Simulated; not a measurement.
# Li3LaBi2, r2SCAN0: a self-consistent calculation at fixed positions

Program: an electronic-structure code (development build), plane waves with its own PAW datasets. The cell is strained, with displaced atoms. It was generated, and needn't be a real material.

## Input

Lengths are in Å, energies in eV and positions fractional. Keys for the starting density, mixing and convergence are left out.

```yaml
crystal:
  lattice:
    - [4.708509, 0.034197, 0.123539]
    - [-2.324639, 4.045317, -0.114302]
    - [0.198227, -0.097332, 7.380626]
  atoms:
    - { symbol: Li, position: [0.348778, 0.66289, 0.670727] }
    - { symbol: Li, position: [0.667699, 0.38913, 0.355493] }
    - { symbol: Li, position: [0.027876, 0.008153, 0.482533] }
    - { symbol: La, position: [0.982672, 0.010106, 0.012246] }
    - { symbol: Bi, position: [0.302039, 0.651608, 0.267775] }
    - { symbol: Bi, position: [0.594112, 0.285555, 0.735319] }
kpoints:
  mp_grid: { grid: [3, 3, 1], shift: [0, 0, 0] }
magnetization:
  spin_polarized: false
scf:
  occupations: { method: fermi_dirac }
hamiltonian:
  pseudopotentials: { kind: paw }
  xc: r2scan0
basis:
  ecutwfc: 500
```

## Result

The hybrid ran on the mesh above. Its free energy and density were then corrected to a 5×5×3 mesh, by adding the change that an r2SCAN run showed between the two meshes.

- Free energy: -31702.4115 eV per cell, -5283.7353 eV per atom (its zero depends on the PAW datasets)
- Valence electrons: 50
- k-points at the start of the run: 5
- Spin: not polarised

Electrons near each atom are the smooth valence density's integral over a sphere (radii in Å: Li 1.40, La 1.40, Bi 1.40). The spheres may overlap, only waves up to 11 Å⁻¹ are summed, and the values aren't ionic charges.

| Atom | Electrons |
|---|---|
| Li 1 | 2.83 |
| Li 2 | 2.82 |
| Li 3 | 2.55 |
| La 4 | 8.08 |
| Bi 5 | 13.11 |
| Bi 6 | 13.10 |

Long-wave Fourier components of the smooth valence density, as its integral over the cell times exp(-iG·r), in electrons:

| h k l | d, Å | Re | Im |
|---|---|---|---|
| 0 0 1 | 7.371 | 0.65 | -0.68 |
| 1 0 0 | 4.098 | -6.44 | -3.73 |
| 0 1 0 | 4.061 | -3.15 | -1.73 |
| 1 -1 0 | 4.043 | -3.17 | -0.68 |
| 0 0 2 | 3.686 | -13.4 | 0.27 |
| 1 -1 1 | 3.636 | 18.2 | 2.58 |
| 1 0 1 | 3.633 | -6.07 | -4.64 |
| 0 1 -1 | 3.598 | -8.98 | -3.33 |
| 1 0 -1 | 3.532 | 16.4 | 6.72 |
| 0 1 1 | 3.517 | 19.3 | 2.79 |
| 1 -1 -1 | 3.459 | -8.47 | 0.31 |
| 1 -1 2 | 2.808 | 13.0 | 0.48 |
| 1 0 2 | 2.786 | 13.6 | 3.64 |
| 0 1 -2 | 2.766 | 11.6 | 1.61 |

This state isn't known to be the ground state.
